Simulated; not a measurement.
# OBH, a composed functional: a self-consistent calculation at fixed positions

Program: an electronic-structure code (development build), plane waves with its own PAW datasets. The system is an isolated atom, molecule or cluster in a periodic box.

## Input

Lengths are in Å, energies in eV and positions fractional. Keys for the starting density, mixing and convergence are left out.

```yaml
crystal:
  lattice:
    - [12.863641, 0.0, 0.0]
    - [0.0, 13.297725, 0.0]
    - [0.0, 0.0, 11.414662]
  atoms:
    - { symbol: O, position: [0.44238033, 0.572060495, 0.499377422] }
    - { symbol: B, position: [0.499629912, 0.500259067, 0.501463818] }
    - { symbol: H, position: [0.55761967, 0.427939505, 0.498536182] }
kpoints:
  mp_grid: { grid: [1, 1, 1], shift: [0.0, 0.0, 0.0] }
magnetization:
  spin_polarized: false
scf:
  occupations: { method: gaussian, width: 0.0129 }
  lower_state_search: "off"
hamiltonian:
  pseudopotentials: { kind: paw }
  xc: { exchange: { slater: 0.14, b88: 0.86 }, correlation: lyp }
basis:
  ecutwfc: 420
```

## Result

- Free energy: -737.1018 eV per cell, -245.7006 eV per atom (its zero depends on the PAW datasets)
- Energy extrapolated to zero smearing: -737.1018 eV per cell
- Valence electrons: 10
- k-points at the start of the run: 1
- Spin: not polarised

Electrons near each atom are the smooth valence density's integral over a sphere (radii in Å: O 0.95, B 1.15, H 0.66). The spheres may overlap, only waves up to 11 Å⁻¹ are summed, and the values aren't ionic charges.

| Atom | Electrons |
|---|---|
| O 1 | 5.82 |
| B 2 | 4.27 |
| H 3 | 0.73 |

Long-wave Fourier components of the smooth valence density, as its integral over the cell times exp(-iG·r), in electrons:

| h k l | d, Å | Re | Im |
|---|---|---|---|
| 0 1 0 | 13.298 | -9.01 | 2.34 |
| 1 0 0 | 12.864 | -9.26 | -1.90 |
| 0 0 1 | 11.415 | -9.66 | -0.01 |
| 1 1 0 | 9.246 | 9.46 | -0.47 |
| 1 -1 0 | 9.246 | 7.26 | 3.81 |
| 0 1 1 | 8.661 | 8.71 | -2.27 |
| 0 1 -1 | 8.661 | 8.70 | -2.29 |
| 1 0 1 | 8.538 | 8.94 | 1.86 |
| 1 0 -1 | 8.538 | 8.95 | 1.84 |
| 1 1 1 | 7.184 | -9.15 | 0.45 |
| 1 1 -1 | 7.184 | -9.14 | 0.47 |
| 1 -1 1 | 7.184 | -6.99 | -3.71 |
| 1 -1 -1 | 7.184 | -7.02 | -3.71 |
| 0 2 0 | 6.649 | 6.43 | -3.96 |

This state isn't known to be the ground state.
